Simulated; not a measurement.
# CrCo, PBEsol: a self-consistent calculation at fixed positions

Program: an electronic-structure code (development build), plane waves with its own PAW datasets. The cell is a known structure type with other elements put in, at an estimated volume. It was generated, and needn't be a real material.

## Input

Lengths are in Å, energies in eV and positions fractional. Keys for the starting density, mixing and convergence are left out.

```yaml
crystal:
  lattice:
    - [2.93534241, 0.0, 0.0]
    - [0.0, 2.93534241, 0.0]
    - [0.0, 0.0, 2.93534241]
  atoms:
    - { symbol: Cr, position: [0.0, 0.0, 0.0], spin: 1.77, spin_axis: [0.0, 0.0, 1.0] }
    - { symbol: Co, position: [0.5, 0.5, 0.5], spin: 1.77, spin_axis: [0.86603, 0.0, 0.5] }
kpoints:
  mp_grid: { grid: [6, 6, 6], shift: [0.5, 0.5, 0.5] }
magnetization:
  noncollinear: true
  spin_orbit: false
scf:
  occupations: { method: fermi_dirac }
hamiltonian:
  pseudopotentials: { kind: paw }
  xc: pbesol
basis:
  ecutwfc: 420
```

## Result

The moments were held by a constraint that the input above leaves out: spin_locking {"lock_directions": true}.

- Free energy: -8441.5266 eV per cell, -4220.7633 eV per atom (its zero depends on the PAW datasets)
- Energy extrapolated to zero smearing: -8441.4902 eV per cell
- Valence electrons: 31
- k-points at the start of the run: 10
- Spin: spinor wavefunctions
- Total spin moment of the cell: about (1.1, 0.0, 2.6) μB

Electrons near each atom are the smooth valence density's integral over a sphere (radii in Å: Cr 1.40, Co 1.39). The spheres may overlap, only waves up to 11 Å⁻¹ are summed, and the values aren't ionic charges. The spin moments are the program's own, under a smooth weight round each atom that overlaps its neighbours', so an atom can show some of a neighbour's spin and they needn't add up to the total.

| Atom | Electrons | Spin moment (x, y, z), μB |
|---|---|---|
| Cr 1 | 13.61 | 0.01, 0.00, 1.74 |
| Co 2 | 16.86 | 1.07, 0.00, 0.69 |

Long-wave Fourier components of the smooth valence density, as the integral over the cell of the density times exp(-iG·r), in electrons:

| h k l | d, Å | Re | Im |
|---|---|---|---|
| 0 0 1 | 2.935 | -3.22 | 0.00 |
| 0 1 0 | 2.935 | -3.22 | 0.00 |
| 1 0 0 | 2.935 | -3.22 | 0.00 |
| 0 1 1 | 2.076 | 16.6 | 0.00 |
| 0 1 -1 | 2.076 | 16.6 | 0.00 |
| 1 0 1 | 2.076 | 16.6 | 0.00 |
| 1 0 -1 | 2.076 | 16.6 | 0.00 |
| 1 1 0 | 2.076 | 16.6 | 0.00 |
| 1 -1 0 | 2.076 | 16.6 | 0.00 |
| 1 1 1 | 1.695 | -2.74 | 0.00 |
| 1 1 -1 | 1.695 | -2.74 | 0.00 |
| 1 -1 1 | 1.695 | -2.74 | 0.00 |
| 1 -1 -1 | 1.695 | -2.74 | 0.00 |
| 0 0 2 | 1.468 | 11.2 | 0.00 |
